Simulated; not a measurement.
# Sb3Ti2Cu, a composed functional: a self-consistent calculation at fixed positions

Program: an electronic-structure code (development build), plane waves with its own PAW datasets. The cell is strained, with displaced atoms. It was generated, and needn't be a real material.

## Input

Lengths are in Å, energies in eV and positions fractional. Keys for the starting density, mixing and convergence are left out.

```yaml
crystal:
  lattice:
    - [3.824976, 0.025451, -0.057375]
    - [0.025451, 3.905703, -0.062028]
    - [-0.126402, -0.136653, 8.57817]
  atoms:
    - { symbol: Sb, position: [0.988883, 0.467723, 0.35029] }
    - { symbol: Sb, position: [0.537297, 0.97369, 0.611263] }
    - { symbol: Ti, position: [0.972915, 0.444612, 0.730295] }
    - { symbol: Ti, position: [0.452814, 0.017392, 0.250833] }
    - { symbol: Sb, position: [0.469291, 0.518419, 0.996623] }
    - { symbol: Cu, position: [0.091652, 0.088785, 0.004652] }
kpoints:
  mp_grid: { grid: [5, 5, 2], shift: [0.0, 0.0, 0.0] }
magnetization:
  spin_polarized: false
scf:
  occupations: { method: fermi_dirac }
  lower_state_search: "off"
hamiltonian:
  pseudopotentials: { kind: paw }
  xc: { exchange: r2scan, correlation: pbe }
basis:
  ecutwfc: 500
```

## Result

- Free energy: -31135.6788 eV per cell, -5189.2798 eV per atom (its zero depends on the PAW datasets)
- Energy extrapolated to zero smearing: -31135.6080 eV per cell
- Valence electrons: 88
- k-points at the start of the run: 26
- Spin: not polarised

Electrons near each atom are the smooth valence density's integral over a sphere (radii in Å: Sb 1.40, Ti 1.40, Cu 1.40). The spheres may overlap, only waves up to 11 Å⁻¹ are summed, and the values aren't ionic charges.

| Atom | Electrons |
|---|---|
| Sb 1 | 13.19 |
| Sb 2 | 13.17 |
| Ti 3 | 10.64 |
| Ti 4 | 10.81 |
| Sb 5 | 13.34 |
| Cu 6 | 18.81 |

Long-wave Fourier components of the smooth valence density, as its integral over the cell times exp(-iG·r), in electrons:

| h k l | d, Å | Re | Im |
|---|---|---|---|
| 0 0 1 | 8.572 | 11.9 | -2.61 |
| 0 0 2 | 4.286 | 8.31 | -2.99 |
| 0 1 0 | 3.904 | 3.56 | -11.6 |
| 1 0 0 | 3.824 | 3.44 | -8.63 |
| 0 1 -1 | 3.596 | 3.38 | -4.91 |
| 1 0 -1 | 3.531 | 8.76 | -13.5 |
| 0 1 1 | 3.511 | 1.22 | -8.72 |
| 1 0 1 | 3.454 | -1.04 | -12.0 |
| 0 1 -2 | 2.933 | 4.99 | 13.3 |
| 1 0 -2 | 2.896 | -1.87 | -22.1 |
| 0 0 3 | 2.857 | 37.8 | 4.46 |
| 0 1 2 | 2.842 | 9.00 | -18.3 |
| 1 0 2 | 2.812 | 0.95 | 4.96 |
| 1 1 0 | 2.749 | -14.4 | -18.3 |

This state isn't known to be the ground state.
